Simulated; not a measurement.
# SnLa3, r2SCAN: a self-consistent calculation at fixed positions

Program: an electronic-structure code (development build), plane waves with its own PAW datasets. The cell is strained, with displaced atoms. It was generated, and needn't be a real material.

## Input

Lengths are in Å, energies in eV and positions fractional. Keys for the starting density, mixing and convergence are left out.

```yaml
crystal:
  lattice:
    - [5.194762, 0.003145, -0.00939]
    - [0.003145, 5.180156, -0.00018]
    - [-0.00939, -0.00018, 5.182909]
  atoms:
    - { symbol: Sn, position: [0.986937, 0.013716, 0.986379] }
    - { symbol: La, position: [0.995581, 0.493226, 0.498881] }
    - { symbol: La, position: [0.48642, 0.996603, 0.488873] }
    - { symbol: La, position: [0.492535, 0.504917, 0.982729] }
kpoints:
  mp_grid: { grid: [4, 4, 4], shift: [0.0, 0.0, 0.0] }
magnetization:
  spin_polarized: false
scf:
  occupations: { method: fermi_dirac }
  lower_state_search: "off"
hamiltonian:
  pseudopotentials: { kind: paw }
  xc: r2scan
basis:
  ecutwfc: 500
```

## Result

- Free energy: -24834.8094 eV per cell, -6208.7023 eV per atom (its zero depends on the PAW datasets)
- Energy extrapolated to zero smearing: -24834.7129 eV per cell
- Valence electrons: 47
- k-points at the start of the run: 36
- Spin: not polarised

Electrons near each atom are the smooth valence density's integral over a sphere (radii in Å: Sn 1.40, La 1.40). The spheres may overlap, only waves up to 11 Å⁻¹ are summed, and the values aren't ionic charges.

| Atom | Electrons |
|---|---|
| Sn 1 | 12.22 |
| La 2 | 8.23 |
| La 3 | 8.23 |
| La 4 | 8.23 |

Long-wave Fourier components of the smooth valence density, as the integral over the cell of the density times exp(-iG·r), in electrons:

| h k l | d, Å | Re | Im |
|---|---|---|---|
| 1 0 0 | 5.195 | 3.94 | 0.15 |
| 0 0 1 | 5.183 | 3.88 | 1.23 |
| 0 1 0 | 5.180 | 3.91 | -0.93 |
| 1 0 -1 | 3.676 | 4.37 | 0.27 |
| 1 1 0 | 3.670 | 4.40 | -0.89 |
| 1 -1 0 | 3.666 | 4.22 | 1.76 |
| 0 1 -1 | 3.664 | 4.27 | -0.46 |
| 0 1 1 | 3.664 | 4.39 | -0.63 |
| 1 0 1 | 3.662 | 4.23 | 1.42 |
| 1 1 -1 | 2.999 | 19.8 | -0.70 |
| 1 -1 -1 | 2.996 | 19.8 | 0.44 |
| 1 1 1 | 2.992 | 19.7 | 2.13 |
| 1 -1 1 | 2.989 | 19.4 | 3.25 |
| 2 0 0 | 2.597 | 15.8 | 2.12 |

This state isn't known to be the ground state.
